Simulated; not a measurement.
# F6PtRb2, r2SCAN: a self-consistent calculation at fixed positions

Program: an electronic-structure code (development build), plane waves with its own PAW datasets. The cell is a known structure type with other elements put in, then strained and with its atoms displaced. It was generated, and needn't be a real material.

## Input

Lengths are in Å, energies in eV and positions fractional. Keys for the starting density, mixing and convergence are left out.

```yaml
crystal:
  lattice:
    - [5.815279, 0.036562, -0.003763]
    - [-2.875976, 5.078779, -0.003478]
    - [-0.003031, -0.004985, 4.672257]
  atoms:
    - { symbol: F, position: [0.15847, 0.855136, 0.224889] }
    - { symbol: F, position: [0.137561, 0.302577, 0.254752] }
    - { symbol: F, position: [0.753475, 0.864061, 0.25662] }
    - { symbol: F, position: [0.852078, 0.150521, 0.767247] }
    - { symbol: F, position: [0.248339, 0.113067, 0.734984] }
    - { symbol: F, position: [0.820506, 0.727562, 0.773483] }
    - { symbol: Pt, position: [0.028178, 0.040319, 0.024983] }
    - { symbol: Rb, position: [0.328416, 0.679657, 0.776514] }
    - { symbol: Rb, position: [0.666395, 0.308415, 0.248222] }
kpoints:
  mp_grid: { grid: [4, 4, 4], shift: [0.0, 0.5, 0.0] }
magnetization:
  spin_polarized: false
scf:
  occupations: { method: fermi_dirac }
  lower_state_search: "off"
hamiltonian:
  pseudopotentials: { kind: paw }
  xc: r2scan
basis:
  ecutwfc: 500
```

## Result

- Free energy: -23951.7607 eV per cell, -2661.3067 eV per atom (its zero depends on the PAW datasets)
- Energy extrapolated to zero smearing: -23951.7607 eV per cell
- Valence electrons: 78
- k-points at the start of the run: 32
- Spin: not polarised

Electrons near each atom are the smooth valence density's integral over a sphere (radii in Å: F 0.96, Pt 1.40, Rb 1.40). The spheres may overlap, only waves up to 11 Å⁻¹ are summed, and the values aren't ionic charges.

| Atom | Electrons |
|---|---|
| F 1 | 6.82 |
| F 2 | 6.94 |
| F 3 | 6.87 |
| F 4 | 6.79 |
| F 5 | 6.89 |
| F 6 | 6.74 |
| Pt 7 | 19.05 |
| Rb 8 | 7.48 |
| Rb 9 | 7.47 |

Long-wave Fourier components of the smooth valence density, as its integral over the cell times exp(-iG·r), in electrons:

| h k l | d, Å | Re | Im |
|---|---|---|---|
| 0 1 0 | 5.097 | 22.9 | -2.94 |
| 1 0 0 | 5.078 | 22.5 | -1.90 |
| 1 -1 0 | 5.024 | 20.4 | 2.58 |
| 0 0 1 | 4.672 | 16.5 | -2.22 |
| 0 1 -1 | 3.448 | 14.3 | -0.24 |
| 1 0 -1 | 3.442 | 11.5 | 0.88 |
| 0 1 1 | 3.441 | 8.00 | -1.46 |
| 1 0 1 | 3.435 | 12.7 | -4.43 |
| 1 -1 -1 | 3.421 | 12.7 | 1.11 |
| 1 -1 1 | 3.421 | 8.46 | 0.61 |
| 1 1 0 | 2.950 | 10.5 | -5.36 |
| 1 -2 0 | 2.918 | 9.04 | -1.70 |
| 2 -1 0 | 2.908 | 10.3 | 3.78 |
| 0 2 0 | 2.548 | -8.15 | -2.95 |

This state isn't known to be the ground state.
